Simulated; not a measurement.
# Rh3Ti3, a composed functional: a self-consistent calculation at fixed positions

Program: an electronic-structure code (development build), plane waves with its own PAW datasets. The cell is a slab in vacuum. It was generated, and needn't be a real material.

## Input

Lengths are in Å, energies in eV and positions fractional. Keys for the starting density, mixing and convergence are left out.

```yaml
crystal:
  lattice:
    - [4.157014, 0.0, 0.0]
    - [-2.045296, -3.894481, 0.0]
    - [0.0, 0.0, 16.610372]
  atoms:
    - { symbol: Rh, position: [0.269738, 0.786567, 0.079216] }
    - { symbol: Rh, position: [0.624176, 0.506687, 0.185889] }
    - { symbol: Rh, position: [0.961024, 0.217809, 0.290951] }
    - { symbol: Ti, position: [0.594899, 0.430081, 0.027676] }
    - { symbol: Ti, position: [0.944978, 0.141835, 0.132905] }
    - { symbol: Ti, position: [0.284911, 0.860811, 0.235554] }
kpoints:
  mp_grid: { grid: [5, 5, 1], shift: [0.5, 0.5, 0.0] }
magnetization:
  spin_polarized: false
scf:
  occupations: { method: fermi_dirac }
  lower_state_search: "off"
hamiltonian:
  pseudopotentials: { kind: paw }
  xc:
    exchange: { pbe: { weight: 1.0, kappa: 1.148, mu: 0.2239 } }
    correlation: pbesol
basis:
  ecutwfc: 420
```

## Result

- Free energy: -26780.1750 eV per cell, -4463.3625 eV per atom (its zero depends on the PAW datasets)
- Energy extrapolated to zero smearing: -26780.0481 eV per cell
- Valence electrons: 87
- k-points at the start of the run: 13
- Spin: not polarised

Electrons near each atom are the smooth valence density's integral over a sphere (radii in Å: Rh 1.40, Ti 1.40). The spheres may overlap, only waves up to 11 Å⁻¹ are summed, and the values aren't ionic charges.

| Atom | Electrons |
|---|---|
| Rh 1 | 16.41 |
| Rh 2 | 16.43 |
| Rh 3 | 16.13 |
| Ti 4 | 10.77 |
| Ti 5 | 11.10 |
| Ti 6 | 11.02 |

Long-wave Fourier components of the smooth valence density, as its integral over the cell times exp(-iG·r), in electrons:

| h k l | d, Å | Re | Im |
|---|---|---|---|
| 0 0 1 | 16.610 | 37.5 | -62.0 |
| 0 0 2 | 8.305 | -17.8 | -33.9 |
| 0 0 3 | 5.537 | -4.49 | -0.35 |
| 0 0 4 | 4.153 | 7.46 | -11.1 |
| 0 1 0 | 3.894 | -4.01 | -3.21 |
| 0 1 1 | 3.792 | -11.1 | 6.53 |
| 0 1 -1 | 3.792 | -1.67 | 6.97 |
| 1 0 0 | 3.680 | 0.90 | -1.26 |
| 1 -1 0 | 3.654 | -4.13 | -0.31 |
| 1 0 1 | 3.593 | -9.31 | -7.90 |
| 1 0 -1 | 3.593 | -9.18 | 3.05 |
| 1 -1 1 | 3.569 | 2.53 | -6.90 |
| 1 -1 -1 | 3.569 | -6.12 | -11.8 |
| 0 1 2 | 3.526 | 4.82 | 11.8 |

This state isn't known to be the ground state.
